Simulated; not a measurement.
# Fe2C2O6, PBE +U: a self-consistent calculation at fixed positions

Program: an electronic-structure code (development build), plane waves with its own PAW datasets. The cell matches entry 2104746 of the Crystallography Open Database, at 1.002 times its volume per atom.

## Input

Lengths are in Å, energies in eV and positions fractional. Keys for the starting density, mixing and convergence are left out.

```yaml
crystal:
  lattice:
    - [2.34506656, 1.3539257, 5.13161757]
    - [-2.34506656, 1.3539257, 5.13161757]
    - [0.0, -2.70785139, 5.13161757]
  atoms:
    - { symbol: Fe, position: [0.0, 0.0, 0.0] }
    - { symbol: Fe, position: [0.5, 0.5, 0.5] }
    - { symbol: C, position: [0.25, 0.25, 0.25] }
    - { symbol: C, position: [0.75, 0.75, 0.75] }
    - { symbol: O, position: [0.52427, 0.97573, 0.25] }
    - { symbol: O, position: [0.25, 0.52427, 0.97573] }
    - { symbol: O, position: [0.97573, 0.25, 0.52427] }
    - { symbol: O, position: [0.47573, 0.02427, 0.75] }
    - { symbol: O, position: [0.75, 0.47573, 0.02427] }
    - { symbol: O, position: [0.02427, 0.75, 0.47573] }
kpoints:
  mp_grid: { grid: [5, 5, 5], shift: [0.5, 0.5, 0.5] }
magnetization:
  spin_polarized: true
scf:
  occupations: { method: fermi_dirac }
hamiltonian:
  pseudopotentials: { kind: paw }
  xc: pbe
  hubbard:
    projectors: all-electron-ortho-atomic
    sites: [{ species: Fe, l: d, u_eff: 2.25 }]
basis:
  ecutwfc: 420
```

## Result

- Free energy: -12863.5694 eV per cell, -1286.3569 eV per atom (its zero depends on the PAW datasets)
- Energy extrapolated to zero smearing: -12863.5693 eV per cell
- Valence electrons: 76
- k-points at the start of the run: 63 (the crystal's symmetry wasn't imposed)
- Spin: collinear
- Total spin moment of the cell: about 0.0 μB

Electrons near each atom are the smooth valence density's integral over a sphere (radii in Å: Fe 1.40, C 1.06, O 0.95). The spheres may overlap, only waves up to 11 Å⁻¹ are summed, and the values aren't ionic charges. The spin moments are the program's own, from other spheres that don't overlap.

| Atom | Electrons | Spin moment, μB |
|---|---|---|
| Fe 1 | 15.28 | -3.44 |
| Fe 2 | 15.28 | 3.44 |
| C 3 | 5.96 | 0.00 |
| C 4 | 5.96 | 0.00 |
| O 5 | 5.98 | 0.00 |
| O 6 | 5.99 | 0.00 |
| O 7 | 5.99 | 0.00 |
| O 8 | 5.98 | 0.00 |
| O 9 | 5.99 | 0.00 |
| O 10 | 5.99 | 0.00 |

Long-wave Fourier components of the smooth valence density, as its integral over the cell times exp(-iG·r), in electrons:

| h k l | d, Å | Re | Im |
|---|---|---|---|
| 0 0 1 | 3.927 | -0.03 | 0.00 |
| 0 1 0 | 3.927 | 0.03 | 0.00 |
| 1 1 0 | 3.592 | 13.1 | 0.00 |
| 1 0 1 | 3.592 | 13.1 | 0.00 |
| 0 1 1 | 3.592 | 13.0 | 0.00 |
| 1 1 2 | 2.794 | 31.3 | 0.00 |
| 2 1 1 | 2.794 | 31.3 | 0.00 |
| 1 2 1 | 2.794 | 31.3 | 0.00 |
| 2 2 2 | 2.566 | -6.57 | 0.00 |
| 2 2 1 | 2.454 | 0.17 | 0.00 |
| 2 1 2 | 2.454 | -0.17 | 0.00 |
| 0 1 -1 | 2.345 | 12.9 | 0.00 |
| 1 0 -1 | 2.345 | 12.9 | 0.00 |
| 1 -1 0 | 2.345 | 12.9 | 0.00 |

This state isn't known to be the ground state.
